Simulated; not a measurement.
# Si6Os6Nd3, PBE: a self-consistent calculation at fixed positions

Program: an electronic-structure code (development build), plane waves with its own PAW datasets. The cell is a slab in vacuum. It was generated, and needn't be a real material.

## Input

Lengths are in Å, energies in eV and positions fractional. Keys for the starting density, mixing and convergence are left out.

```yaml
crystal:
  lattice:
    - [4.192708, 0.0, 0.0]
    - [0.008665, -4.194265, 0.0]
    - [0.0, 0.0, 24.108573]
  atoms:
    - { symbol: Si, position: [0.388501, 0.368905, 0.029366] }
    - { symbol: Si, position: [0.918979, 0.946259, 0.222453] }
    - { symbol: Si, position: [0.401604, 0.447879, 0.429543] }
    - { symbol: Si, position: [0.940417, 0.958472, 0.133018] }
    - { symbol: Si, position: [0.340519, 0.44145, 0.325069] }
    - { symbol: Si, position: [0.884278, 0.918895, 0.547836] }
    - { symbol: Os, position: [0.483733, 0.983199, 0.083621] }
    - { symbol: Os, position: [0.890807, 0.399891, 0.286507] }
    - { symbol: Os, position: [0.428687, 0.819922, 0.49694] }
    - { symbol: Os, position: [0.905853, 0.441963, 0.077484] }
    - { symbol: Os, position: [0.480965, 0.979589, 0.287054] }
    - { symbol: Os, position: [0.013868, 0.496326, 0.487319] }
    - { symbol: Nd, position: [0.38052, 0.483598, 0.183891] }
    - { symbol: Nd, position: [0.927418, 0.897664, 0.386723] }
    - { symbol: Nd, position: [0.489019, 0.486391, 0.601901] }
kpoints:
  mp_grid: { grid: [4, 4, 1], shift: [0.5, 0.5, 0.0] }
magnetization:
  spin_polarized: false
scf:
  occupations: { method: fermi_dirac }
  lower_state_search: "off"
hamiltonian:
  pseudopotentials: { kind: paw }
  xc: pbe
basis:
  ecutwfc: 420
```

## Result

- Free energy: -94108.8795 eV per cell, -6273.9253 eV per atom (its zero depends on the PAW datasets)
- Energy extrapolated to zero smearing: -94107.9711 eV per cell
- Valence electrons: 162
- k-points at the start of the run: 8
- Spin: not polarised

Electrons near each atom are the smooth valence density's integral over a sphere (radii in Å: Si 1.40, Os 1.40, Nd 1.40). The spheres may overlap, only waves up to 11 Å⁻¹ are summed, and the values aren't ionic charges.

| Atom | Electrons |
|---|---|
| Si 1 | 3.94 |
| Si 2 | 3.88 |
| Si 3 | 4.13 |
| Si 4 | 4.21 |
| Si 5 | 4.56 |
| Si 6 | 3.78 |
| Os 7 | 15.17 |
| Os 8 | 15.26 |
| Os 9 | 15.38 |
| Os 10 | 14.96 |
| Os 11 | 15.17 |
| Os 12 | 15.38 |
| Nd 13 | 11.57 |
| Nd 14 | 11.59 |
| Nd 15 | 11.56 |

Long-wave Fourier components of the smooth valence density, as its integral over the cell times exp(-iG·r), in electrons:

| h k l | d, Å | Re | Im |
|---|---|---|---|
| 0 0 1 | 24.109 | -29.0 | -72.7 |
| 0 0 2 | 12.054 | 19.1 | -21.1 |
| 0 0 3 | 8.036 | -10.7 | -6.76 |
| 0 0 4 | 6.027 | 11.3 | -35.4 |
| 0 0 5 | 4.822 | -38.5 | -21.5 |
| 0 1 0 | 4.194 | -14.1 | 5.23 |
| 1 0 0 | 4.193 | -9.82 | 1.42 |
| 0 1 1 | 4.132 | 2.21 | -20.5 |
| 0 1 -1 | 4.132 | 9.76 | -13.0 |
| 1 0 1 | 4.131 | 1.25 | 2.19 |
| 1 0 -1 | 4.131 | -7.15 | 6.63 |
| 0 0 6 | 4.018 | -8.98 | 17.4 |
| 0 1 2 | 3.961 | -11.3 | 27.1 |
| 0 1 -2 | 3.961 | -1.00 | -0.70 |

This state isn't known to be the ground state.
